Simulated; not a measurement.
# SmCd2, PBE0: a self-consistent calculation at fixed positions

Program: an electronic-structure code (development build), plane waves with its own PAW datasets. The cell is a known structure type with other elements put in, then strained and with its atoms displaced. It was generated, and needn't be a real material.

## Input

Lengths are in Å, energies in eV and positions fractional. Keys for the starting density, mixing and convergence are left out.

```yaml
crystal:
  lattice:
    - [2.500163, 4.218549, -0.096035]
    - [-2.494504, 4.215281, -0.110792]
    - [0.021213, -0.171656, 6.892812]
  atoms:
    - { symbol: Sm, position: [0.993535, 0.993483, 0.961759], spin: 5.0 }
    - { symbol: Cd, position: [0.294305, 0.451197, 0.52842], spin: 0.0 }
    - { symbol: Cd, position: [0.687572, 0.657016, 0.594344], spin: 0.0 }
kpoints:
  mp_grid: { grid: [3, 3, 2], shift: [0, 0, 0] }
magnetization:
  spin_polarized: true
scf:
  occupations: { method: fermi_dirac }
hamiltonian:
  pseudopotentials: { kind: paw }
  xc: pbe0
basis:
  ecutwfc: 420
```

## Result

The hybrid ran on the mesh above. Its free energy and density were then corrected to a 4×4×3 mesh, by adding the change that a PBE run showed between the two meshes.

- Free energy: -24759.2118 eV per cell, -8253.0706 eV per atom (its zero depends on the PAW datasets)
- Valence electrons: 56
- k-points at the start of the run: 10
- Spin: collinear
- Total spin moment of the cell: about 6.1 μB

Electrons near each atom are the smooth valence density's integral over a sphere (radii in Å: Sm 1.40, Cd 1.40). The spheres may overlap, only waves up to 11 Å⁻¹ are summed, and the values aren't ionic charges. The spin moments are the program's own, from other spheres that don't overlap.

| Atom | Electrons | Spin moment, μB |
|---|---|---|
| Sm 1 | 13.65 | 6.02 |
| Cd 2 | 18.71 | -0.01 |
| Cd 3 | 18.73 | 0.00 |

Long-wave Fourier components of the smooth valence density, as its integral over the cell times exp(-iG·r), in electrons:

| h k l | d, Å | Re | Im |
|---|---|---|---|
| 0 0 1 | 6.886 | -20.0 | 16.8 |
| 1 0 0 | 4.299 | 0.70 | -0.11 |
| 0 1 0 | 4.294 | -13.1 | 9.13 |
| 1 1 0 | 4.213 | 1.74 | 3.65 |
| 0 1 -1 | 3.694 | 37.5 | -0.78 |
| 1 0 -1 | 3.680 | 24.2 | 4.65 |
| 1 1 -1 | 3.676 | 13.3 | -1.30 |
| 1 0 1 | 3.615 | 13.4 | 1.59 |
| 0 1 1 | 3.595 | 24.4 | -10.2 |
| 1 1 1 | 3.517 | 20.9 | -5.94 |
| 0 0 2 | 3.443 | 27.8 | -13.9 |
| 1 1 -2 | 2.733 | 9.86 | -1.92 |
| 0 1 -2 | 2.727 | -14.8 | -13.7 |
| 1 0 -2 | 2.714 | -4.09 | -16.0 |

A later search on this cell and these settings reached a state 20 meV per atom lower, so the state above isn't the ground state. A hybrid can settle in a wrong state on a partly filled d or f shell, so these values are doubtful.
